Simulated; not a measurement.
# Th2Pd2, PBEsol: a self-consistent calculation at fixed positions

Program: an electronic-structure code (development build), plane waves with its own PAW datasets. The cell is a known structure type with other elements put in, at an estimated volume. It was generated, and needn't be a real material.

## Input

Lengths are in Å, energies in eV and positions fractional. Keys for the starting density, mixing and convergence are left out.

```yaml
crystal:
  lattice:
    - [3.80205779, 0.0, 0.0]
    - [1.9010289, -5.36826962, 0.0]
    - [0.0, 0.0, -4.62841541]
  atoms:
    - { symbol: Th, position: [0.14, 0.72, 0.75] }
    - { symbol: Th, position: [0.86, 0.28, 0.25] }
    - { symbol: Pd, position: [0.415, 0.17, 0.75] }
    - { symbol: Pd, position: [0.585, 0.83, 0.25] }
kpoints:
  mp_grid: { grid: [5, 4, 4], shift: [0.5, 0.5, 0.0] }
magnetization:
  spin_polarized: false
scf:
  occupations: { method: fermi_dirac }
hamiltonian:
  pseudopotentials: { kind: paw }
  xc: pbesol
basis:
  ecutwfc: 420
```

## Result

- Free energy: -39928.4384 eV per cell, -9982.1096 eV per atom (its zero depends on the PAW datasets)
- Energy extrapolated to zero smearing: -39928.3755 eV per cell
- Valence electrons: 60
- k-points at the start of the run: 30
- Spin: not polarised

Electrons near each atom are the smooth valence density's integral over a sphere (radii in Å: Th 1.40, Pd 1.40). The spheres may overlap, only waves up to 11 Å⁻¹ are summed, and the values aren't ionic charges.

| Atom | Electrons |
|---|---|
| Th 1 | 8.57 |
| Th 2 | 8.57 |
| Pd 3 | 17.46 |
| Pd 4 | 17.46 |

Long-wave Fourier components of the smooth valence density, as the integral over the cell of the density times exp(-iG·r), in electrons:

| h k l | d, Å | Re | Im |
|---|---|---|---|
| 0 1 0 | 5.368 | 12.0 | 0.00 |
| 1 0 0 | 3.584 | -16.0 | 0.00 |
| 1 1 0 | 3.584 | -16.0 | 0.00 |
| 0 1 1 | 3.505 | 12.9 | 0.00 |
| 0 1 -1 | 3.505 | -12.9 | 0.00 |
| 1 0 1 | 2.834 | 16.4 | 0.00 |
| 1 0 -1 | 2.834 | -16.4 | 0.00 |
| 1 1 1 | 2.834 | -16.4 | 0.00 |
| 1 1 -1 | 2.834 | 16.4 | 0.00 |
| 0 2 0 | 2.684 | -16.9 | 0.00 |
| 1 2 0 | 2.606 | -4.09 | 0.00 |
| 1 -1 0 | 2.606 | -4.09 | 0.00 |
| 0 2 1 | 2.322 | 16.5 | 0.00 |
| 0 2 -1 | 2.322 | -16.5 | 0.00 |

This state isn't known to be the ground state.
